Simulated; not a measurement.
# C6B2Ba6P2, PBE: a self-consistent calculation at fixed positions

Program: an electronic-structure code (development build), plane waves with its own PAW datasets. The cell is a known structure type with other elements put in, at an estimated volume. It was generated, and needn't be a real material.

## Input

Lengths are in Å, energies in eV and positions fractional. Keys for the starting density, mixing and convergence are left out.

```yaml
crystal:
  lattice:
    - [2.774134, 4.80494, 0.0]
    - [-2.774134, 4.80494, 0.0]
    - [0.0, 0.0, 13.619578]
  atoms:
    - { symbol: C, position: [0.5198, 0.5198, 0.25] }
    - { symbol: C, position: [0.4802, 0.0396, 0.75] }
    - { symbol: C, position: [0.9604, 0.5198, 0.25] }
    - { symbol: C, position: [0.4802, 0.4802, 0.75] }
    - { symbol: C, position: [0.5198, 0.9604, 0.25] }
    - { symbol: C, position: [0.0396, 0.4802, 0.75] }
    - { symbol: B, position: [0.3333, 0.3334, 0.75] }
    - { symbol: B, position: [0.6666, 0.6667, 0.25] }
    - { symbol: Ba, position: [0.3333, 0.3334, 0.09766] }
    - { symbol: Ba, position: [0.6666, 0.6667, 0.59766] }
    - { symbol: Ba, position: [0.3333, 0.3334, 0.40234] }
    - { symbol: Ba, position: [0.6667, 0.6667, 0.90234] }
    - { symbol: Ba, position: [0.0, 0.0, 0.25] }
    - { symbol: Ba, position: [0.0, 0.0, 0.75] }
    - { symbol: P, position: [0.0, 0.0, 0.0] }
    - { symbol: P, position: [0.0, 0.0, 0.5] }
kpoints:
  mp_grid: { grid: [4, 4, 2], shift: [0.0, 0.0, 0.5] }
magnetization:
  spin_polarized: false
scf:
  occupations: { method: fermi_dirac, width: 0.0352 }
  lower_state_search: "off"
hamiltonian:
  pseudopotentials: { kind: paw }
  xc: pbe
basis:
  ecutwfc: 420
```

## Result

- Free energy: -39014.5302 eV per cell, -2438.4081 eV per atom (its zero depends on the PAW datasets)
- Energy extrapolated to zero smearing: -39014.4840 eV per cell
- Valence electrons: 100
- k-points at the start of the run: 16
- Spin: not polarised

Electrons near each atom are the smooth valence density's integral over a sphere (radii in Å: C 1.06, B 1.15, Ba 1.40, P 1.39). The spheres may overlap, only waves up to 11 Å⁻¹ are summed, and the values aren't ionic charges.

| Atom | Electrons |
|---|---|
| C 1 | 3.79 |
| C 2 | 3.79 |
| C 3 | 3.79 |
| C 4 | 3.79 |
| C 5 | 3.79 |
| C 6 | 3.79 |
| B 7 | 4.58 |
| B 8 | 4.58 |
| Ba 9 | 7.43 |
| Ba 10 | 7.43 |
| Ba 11 | 7.43 |
| Ba 12 | 7.43 |
| Ba 13 | 7.46 |
| Ba 14 | 7.46 |
| P 15 | 4.25 |
| P 16 | 4.25 |

Long-wave Fourier components of the smooth valence density, as its integral over the cell times exp(-iG·r), in electrons:

| h k l | d, Å | Re | Im |
|---|---|---|---|
| 0 0 2 | 6.810 | -23.9 | 0.00 |
| 0 1 0 | 4.805 | -1.81 | 0.00 |
| 1 0 0 | 4.805 | -1.81 | 0.00 |
| 1 1 0 | 4.805 | -1.81 | 0.00 |
| 0 1 1 | 4.531 | -5.19 | 0.00 |
| 0 1 -1 | 4.531 | 5.19 | 0.00 |
| 1 0 1 | 4.531 | -5.19 | 0.00 |
| 1 0 -1 | 4.531 | 5.19 | 0.00 |
| 1 1 1 | 4.531 | 5.19 | 0.00 |
| 1 1 -1 | 4.531 | -5.19 | 0.00 |
| 0 1 2 | 3.926 | 0.34 | 0.00 |
| 0 1 -2 | 3.926 | 0.34 | 0.00 |
| 1 0 2 | 3.926 | 0.34 | 0.00 |
| 1 0 -2 | 3.926 | 0.34 | 0.00 |

This state isn't known to be the ground state.
